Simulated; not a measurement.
# As2Ag6O8, a composed functional: a self-consistent calculation at fixed positions

Program: an electronic-structure code (development build), plane waves with its own PAW datasets. The cell is a known structure type with other elements put in, at an estimated volume. It was generated, and needn't be a real material.

## Input

Lengths are in Å, energies in eV and positions fractional. Keys for the starting density, mixing and convergence are left out.

```yaml
crystal:
  lattice:
    - [6.088172, 0.0, 0.0]
    - [0.0, 6.088172, 0.0]
    - [0.0, 0.0, 6.088172]
  atoms:
    - { symbol: As, position: [0.0, 0.0, 0.0] }
    - { symbol: As, position: [0.5, 0.5, 0.5] }
    - { symbol: Ag, position: [0.5, 0.25, 0.0] }
    - { symbol: Ag, position: [0.75, 0.0, 0.5] }
    - { symbol: Ag, position: [0.5, 0.75, 0.0] }
    - { symbol: Ag, position: [0.25, 0.0, 0.5] }
    - { symbol: Ag, position: [0.0, 0.5, 0.25] }
    - { symbol: Ag, position: [0.0, 0.5, 0.75] }
    - { symbol: O, position: [0.345, 0.345, 0.345] }
    - { symbol: O, position: [0.845, 0.155, 0.155] }
    - { symbol: O, position: [0.655, 0.655, 0.345] }
    - { symbol: O, position: [0.155, 0.845, 0.155] }
    - { symbol: O, position: [0.345, 0.655, 0.655] }
    - { symbol: O, position: [0.845, 0.845, 0.845] }
    - { symbol: O, position: [0.655, 0.345, 0.655] }
    - { symbol: O, position: [0.155, 0.155, 0.845] }
kpoints:
  mp_grid: { grid: [3, 3, 3], shift: [0.0, 0.0, 0.0] }
magnetization:
  spin_polarized: false
scf:
  occupations: { method: cold, width: 0.0305 }
  lower_state_search: "off"
hamiltonian:
  pseudopotentials: { kind: paw }
  xc: { exchange: { rpbe: 0.85, pbe: 0.15 }, correlation: vwn5 }
basis:
  ecutwfc: 420
```

## Result

- Free energy: -60308.1740 eV per cell, -3769.2609 eV per atom (its zero depends on the PAW datasets)
- Energy extrapolated to zero smearing: -60308.1740 eV per cell
- Valence electrons: 192
- k-points at the start of the run: 4
- Spin: not polarised

Electrons near each atom are the smooth valence density's integral over a sphere (radii in Å: As 1.40, Ag 1.40, O 0.95). The spheres may overlap, only waves up to 11 Å⁻¹ are summed, and the values aren't ionic charges.

| Atom | Electrons |
|---|---|
| As 1 | 17.71 |
| As 2 | 17.71 |
| Ag 3 | 17.93 |
| Ag 4 | 17.93 |
| Ag 5 | 17.93 |
| Ag 6 | 17.93 |
| Ag 7 | 17.93 |
| Ag 8 | 17.93 |
| O 9 | 5.87 |
| O 10 | 5.87 |
| O 11 | 5.87 |
| O 12 | 5.87 |
| O 13 | 5.87 |
| O 14 | 5.87 |
| O 15 | 5.87 |
| O 16 | 5.87 |

Long-wave Fourier components of the smooth valence density, as its integral over the cell times exp(-iG·r), in electrons:

| h k l | d, Å | Re | Im |
|---|---|---|---|
| 0 1 1 | 4.305 | 6.11 | 0.00 |
| 0 1 -1 | 4.305 | 6.11 | 0.00 |
| 1 0 1 | 4.305 | 6.11 | 0.00 |
| 1 0 -1 | 4.305 | 6.11 | 0.00 |
| 1 1 0 | 4.305 | 6.11 | 0.00 |
| 1 -1 0 | 4.305 | 6.11 | 0.00 |
| 0 0 2 | 3.044 | 32.2 | 0.00 |
| 0 2 0 | 3.044 | 32.2 | 0.00 |
| 2 0 0 | 3.044 | 32.2 | 0.00 |
| 0 1 2 | 2.723 | 47.2 | 0.00 |
| 0 1 -2 | 2.723 | 47.2 | 0.00 |
| 0 2 1 | 2.723 | -47.2 | 0.00 |
| 0 2 -1 | 2.723 | -47.2 | 0.00 |
| 1 0 2 | 2.723 | -47.2 | 0.00 |

This state isn't known to be the ground state.
